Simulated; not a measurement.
# Ti2F6, PBE +U: a self-consistent calculation at fixed positions

Program: an electronic-structure code (development build), plane waves with its own PAW datasets. The cell is a known structure type with other elements put in, at an estimated volume. It was generated, and needn't be a real material.

## Input

Lengths are in Å, energies in eV and positions fractional. Keys for the starting density, mixing and convergence are left out.

```yaml
crystal:
  lattice:
    - [3.92620198, 0.0, 0.0]
    - [0.0, 3.92620198, 0.0]
    - [0.0, 0.0, 7.85240396]
  atoms:
    - { symbol: Ti, position: [0.0, 0.0, 0.0], spin: 1.0 }
    - { symbol: Ti, position: [0.0, 0.0, 0.5], spin: 1.0 }
    - { symbol: F, position: [0.5, 0.0, 0.0] }
    - { symbol: F, position: [0.5, 0.0, 0.5] }
    - { symbol: F, position: [0.0, 0.5, 0.0] }
    - { symbol: F, position: [0.0, 0.5, 0.5] }
    - { symbol: F, position: [0.0, 0.0, 0.25] }
    - { symbol: F, position: [0.0, 0.0, 0.75] }
kpoints:
  mp_grid: { grid: [5, 5, 3], shift: [0.5, 0.5, 0.0] }
magnetization:
  spin_polarized: true
scf:
  occupations: { method: fermi_dirac, width: 0.0318 }
hamiltonian:
  pseudopotentials: { kind: paw }
  xc: pbe
  hubbard:
    projectors: all-electron-ortho-atomic
    sites: [{ species: Ti, l: d, u_eff: 2.65 }]
basis:
  ecutwfc: 420
```

## Result

- Free energy: -9856.3697 eV per cell, -1232.0462 eV per atom (its zero depends on the PAW datasets)
- Energy extrapolated to zero smearing: -9856.3697 eV per cell
- Valence electrons: 66
- k-points at the start of the run: 38 (the crystal's symmetry wasn't imposed)
- Spin: collinear
- Total spin moment of the cell: about 2.0 μB

Electrons near each atom are the smooth valence density's integral over a sphere (radii in Å: Ti 1.40, F 0.96). The spheres may overlap, only waves up to 11 Å⁻¹ are summed, and the values aren't ionic charges. The spin moments are the program's own, from other spheres that don't overlap.

| Atom | Electrons | Spin moment, μB |
|---|---|---|
| Ti 1 | 11.53 | 0.72 |
| Ti 2 | 11.53 | 0.72 |
| F 3 | 6.77 | 0.00 |
| F 4 | 6.77 | 0.00 |
| F 5 | 6.77 | 0.00 |
| F 6 | 6.77 | 0.00 |
| F 7 | 6.77 | 0.01 |
| F 8 | 6.77 | 0.01 |

Long-wave Fourier components of the smooth valence density, as its integral over the cell times exp(-iG·r), in electrons:

| h k l | d, Å | Re | Im |
|---|---|---|---|
| 0 0 2 | 3.926 | 29.0 | 0.00 |
| 0 1 0 | 3.926 | 29.1 | 0.00 |
| 1 0 0 | 3.926 | 29.1 | 0.00 |
| 0 1 2 | 2.776 | 2.91 | 0.00 |
| 0 1 -2 | 2.776 | 2.91 | 0.00 |
| 1 0 2 | 2.776 | 2.91 | 0.00 |
| 1 0 -2 | 2.776 | 2.91 | 0.00 |
| 1 1 0 | 2.776 | 2.99 | 0.00 |
| 1 -1 0 | 2.776 | 2.99 | 0.00 |
| 1 1 1 | 2.618 | 0.20 | 0.00 |
| 1 1 -1 | 2.618 | 0.20 | 0.00 |
| 1 -1 1 | 2.618 | -0.20 | 0.00 |
| 1 -1 -1 | 2.618 | -0.20 | 0.00 |
| 1 1 2 | 2.267 | -15.9 | 0.00 |

This state isn't known to be the ground state.
